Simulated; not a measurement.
# LuFe2O4, PBE +U: a self-consistent calculation at fixed positions

Program: an electronic-structure code (development build), plane waves with its own PAW datasets. The cell is strained, with displaced atoms. It was generated, and needn't be a real material.

## Input

Lengths are in Å, energies in eV and positions fractional. Keys for the starting density, mixing and convergence are left out.

```yaml
crystal:
  lattice:
    - [3.364962, 0.01894, 0.011947]
    - [-1.666079, 2.924865, -0.03839]
    - [0.018325, -2.047897, 8.424403]
  atoms:
    - { symbol: Lu, position: [0.983907, 0.006145, 0.007685] }
    - { symbol: Fe, position: [0.155845, 0.435511, 0.641067] }
    - { symbol: Fe, position: [0.773234, 0.541148, 0.349204] }
    - { symbol: O, position: [0.131561, 0.277788, 0.371998] }
    - { symbol: O, position: [0.842916, 0.768414, 0.625116] }
    - { symbol: O, position: [0.305322, 0.583367, 0.895577] }
    - { symbol: O, position: [0.694707, 0.427042, 0.139454] }
kpoints:
  mp_grid: { grid: [6, 6, 2], shift: [0.5, 0.5, 0.5] }
magnetization:
  spin_polarized: true
scf:
  occupations: { method: fermi_dirac }
hamiltonian:
  pseudopotentials: { kind: paw }
  xc: pbe
  hubbard:
    projectors: all-electron-ortho-atomic
    sites: [{ species: Fe, l: d, u: 3.94, j: 0.77 }]
basis:
  ecutwfc: 420
```

## Result

- Free energy: -25963.6370 eV per cell, -3709.0910 eV per atom (its zero depends on the PAW datasets)
- Energy extrapolated to zero smearing: -25963.6109 eV per cell
- Valence electrons: 81
- k-points at the start of the run: 36
- Spin: collinear
- Total spin moment of the cell: about 9.0 μB

Electrons near each atom are the smooth valence density's integral over a sphere (radii in Å: Lu 1.40, Fe 1.40, O 0.95). The spheres may overlap, only waves up to 11 Å⁻¹ are summed, and the values aren't ionic charges. The spin moments are the program's own, from other spheres that don't overlap.

| Atom | Electrons | Spin moment, μB |
|---|---|---|
| Lu 1 | 23.26 | 0.02 |
| Fe 2 | 15.73 | 3.41 |
| Fe 3 | 16.28 | 3.48 |
| O 4 | 5.77 | 0.33 |
| O 5 | 5.75 | 0.26 |
| O 6 | 5.78 | 0.06 |
| O 7 | 5.85 | 0.16 |

Long-wave Fourier components of the smooth valence density, as its integral over the cell times exp(-iG·r), in electrons:

| h k l | d, Å | Re | Im |
|---|---|---|---|
| 0 0 1 | 8.401 | 5.32 | -2.65 |
| 0 0 2 | 4.201 | 13.5 | -2.49 |
| 0 1 -1 | 2.921 | 27.7 | -0.65 |
| 1 0 0 | 2.912 | 27.1 | 3.87 |
| 1 -1 0 | 2.880 | 21.2 | 3.81 |
| 1 0 -1 | 2.860 | -10.8 | -2.31 |
| 0 1 0 | 2.844 | -12.0 | -1.89 |
| 1 -1 1 | 2.841 | -7.58 | -1.18 |
| 0 0 3 | 2.800 | 37.1 | 1.52 |
| 0 1 -2 | 2.682 | 23.3 | 3.04 |
| 1 0 1 | 2.654 | 21.6 | 2.47 |
| 1 -1 -1 | 2.621 | 29.2 | 3.86 |
| 1 0 -2 | 2.540 | 17.5 | 3.65 |
| 1 -1 2 | 2.536 | 21.9 | 5.04 |

This state isn't known to be the ground state.
